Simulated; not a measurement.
# TiS2Li, r2SCAN +U: a self-consistent calculation at fixed positions

Program: an electronic-structure code (development build), plane waves with its own PAW datasets. The cell is disordered. It was generated, and needn't be a real material.

## Input

Lengths are in Å, energies in eV and positions fractional. Keys for the starting density, mixing and convergence are left out.

```yaml
crystal:
  lattice:
    - [3.400798, 0.536883, -0.241084]
    - [0.111051, 4.141019, 0.172183]
    - [0.131384, 0.161825, 4.376432]
  atoms:
    - { symbol: Ti, position: [0.717119, 0.979168, 0.365687] }
    - { symbol: S, position: [0.296011, 0.437705, 0.637188] }
    - { symbol: S, position: [0.775422, 0.514589, 0.998588] }
    - { symbol: Li, position: [0.199546, 0.930024, 0.886492] }
kpoints:
  mp_grid: { grid: [5, 5, 4], shift: [0.0, 0.0, 0.5] }
magnetization:
  spin_polarized: false
scf:
  occupations: { method: fermi_dirac }
  lower_state_search: "off"
hamiltonian:
  pseudopotentials: { kind: paw }
  xc: r2scan
  hubbard:
    projectors: all-electron-ortho-atomic
    sites: [{ species: Ti, l: d, u_eff: 5.07 }]
basis:
  ecutwfc: 500
```

## Result

- Free energy: -4517.8850 eV per cell, -1129.4712 eV per atom (its zero depends on the PAW datasets)
- Energy extrapolated to zero smearing: -4517.8571 eV per cell
- Valence electrons: 27
- k-points at the start of the run: 50
- Spin: not polarised

Electrons near each atom are the smooth valence density's integral over a sphere (radii in Å: Ti 1.40, S 1.32, Li 1.40). The spheres may overlap, only waves up to 11 Å⁻¹ are summed, and the values aren't ionic charges.

| Atom | Electrons |
|---|---|
| Ti 1 | 10.64 |
| S 2 | 5.47 |
| S 3 | 5.49 |
| Li 4 | 3.23 |

Eigenvalues of the Hubbard occupation matrices (for one spin):

- Ti 1 3d: 0.05 0.07 0.11 0.22 0.93

Long-wave Fourier components of the smooth valence density, as the integral over the cell of the density times exp(-iG·r), in electrons:

| h k l | d, Å | Re | Im |
|---|---|---|---|
| 0 0 1 | 4.362 | -2.91 | -2.28 |
| 0 1 0 | 4.064 | 3.33 | 0.96 |
| 1 0 0 | 3.392 | -1.38 | 5.87 |
| 0 1 1 | 3.111 | -3.68 | -5.35 |
| 1 1 0 | 2.874 | -1.90 | 5.41 |
| 0 1 -1 | 2.853 | -5.21 | 6.62 |
| 1 0 -1 | 2.744 | -5.58 | -2.97 |
| 1 0 1 | 2.615 | 9.22 | -1.21 |
| 1 1 1 | 2.422 | 5.60 | -5.32 |
| 1 -1 0 | 2.398 | 0.22 | 3.95 |
| 1 1 -1 | 2.379 | -1.99 | -9.26 |
| 1 -1 -1 | 2.182 | -4.85 | -7.18 |
| 0 0 2 | 2.181 | 0.64 | 5.52 |
| 0 2 0 | 2.032 | 7.35 | 2.92 |

This state isn't known to be the ground state.
